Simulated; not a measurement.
# SrF6Cr, PBE +U: a self-consistent calculation at fixed positions

Program: an electronic-structure code (development build), plane waves with its own PAW datasets. The cell is a known structure type with other elements put in, then strained and with its atoms displaced. It was generated, and needn't be a real material.

## Input

Lengths are in Å, energies in eV and positions fractional. Keys for the starting density, mixing and convergence are left out.

```yaml
crystal:
  lattice:
    - [3.714033, 2.162875, 2.456689]
    - [-3.631104, 2.164802, 2.327253]
    - [0.043134, -4.188337, 2.26807]
  atoms:
    - { symbol: Sr, position: [0.497893, 0.499981, 0.492696] }
    - { symbol: F, position: [0.257029, 0.895282, 0.255337] }
    - { symbol: F, position: [0.259564, 0.256194, 0.898634] }
    - { symbol: F, position: [0.894677, 0.262712, 0.259095] }
    - { symbol: F, position: [0.736287, 0.098879, 0.741283] }
    - { symbol: F, position: [0.115585, 0.736258, 0.735538] }
    - { symbol: F, position: [0.74224, 0.748239, 0.112679] }
    - { symbol: Cr, position: [0.998659, 0.991671, 0.99475] }
kpoints:
  mp_grid: { grid: [4, 4, 4], shift: [0.0, 0.0, 0.5] }
magnetization:
  spin_polarized: true
scf:
  occupations: { method: cold, width: 0.0569 }
hamiltonian:
  pseudopotentials: { kind: paw }
  xc: pbe
  hubbard:
    projectors: all-electron-ortho-atomic
    sites: [{ species: Cr, l: d, u_eff: 5.07 }]
basis:
  ecutwfc: 420
```

## Result

- Free energy: -11775.4156 eV per cell, -1471.9269 eV per atom (its zero depends on the PAW datasets)
- Energy extrapolated to zero smearing: -11775.4156 eV per cell
- Valence electrons: 66
- k-points at the start of the run: 32
- Spin: collinear
- Total spin moment of the cell: about 2.0 μB

Electrons near each atom are the smooth valence density's integral over a sphere (radii in Å: Sr 1.40, F 0.96, Cr 1.40). The spheres may overlap, only waves up to 11 Å⁻¹ are summed, and the values aren't ionic charges. The spin moments are the program's own, from other spheres that don't overlap.

| Atom | Electrons | Spin moment, μB |
|---|---|---|
| Sr 1 | 7.87 | 0.00 |
| F 2 | 6.73 | -0.02 |
| F 3 | 6.72 | -0.01 |
| F 4 | 6.73 | 0.00 |
| F 5 | 6.72 | -0.02 |
| F 6 | 6.74 | 0.00 |
| F 7 | 6.73 | -0.01 |
| Cr 8 | 15.18 | 1.65 |

Eigenvalues of the Hubbard occupation matrices (spin up; spin down):

- Cr 8 3d: 0.28 0.35 0.36 0.97 0.98; 0.13 0.13 0.18 0.28 0.29

Long-wave Fourier components of the smooth valence density, as its integral over the cell times exp(-iG·r), in electrons:

| h k l | d, Å | Re | Im |
|---|---|---|---|
| 1 0 0 | 4.840 | 12.9 | -0.33 |
| 0 1 0 | 4.695 | 13.4 | 0.75 |
| 0 0 1 | 4.627 | 13.0 | -0.33 |
| 1 -1 0 | 3.671 | 11.5 | 0.02 |
| 0 1 -1 | 3.669 | 12.4 | -0.46 |
| 1 0 -1 | 3.664 | 11.4 | -0.13 |
| 1 1 0 | 3.133 | 15.4 | 0.90 |
| 1 0 1 | 3.096 | 15.9 | -0.06 |
| 0 1 1 | 3.017 | 15.6 | 0.62 |
| 1 1 -1 | 2.938 | 13.7 | 0.14 |
| 1 -1 1 | 2.910 | 13.4 | -0.86 |
| 1 -1 -1 | 2.842 | 13.9 | 0.12 |
| 2 0 0 | 2.420 | -5.89 | -0.18 |
| 1 1 1 | 2.348 | -19.5 | 0.64 |

This state isn't known to be the ground state.
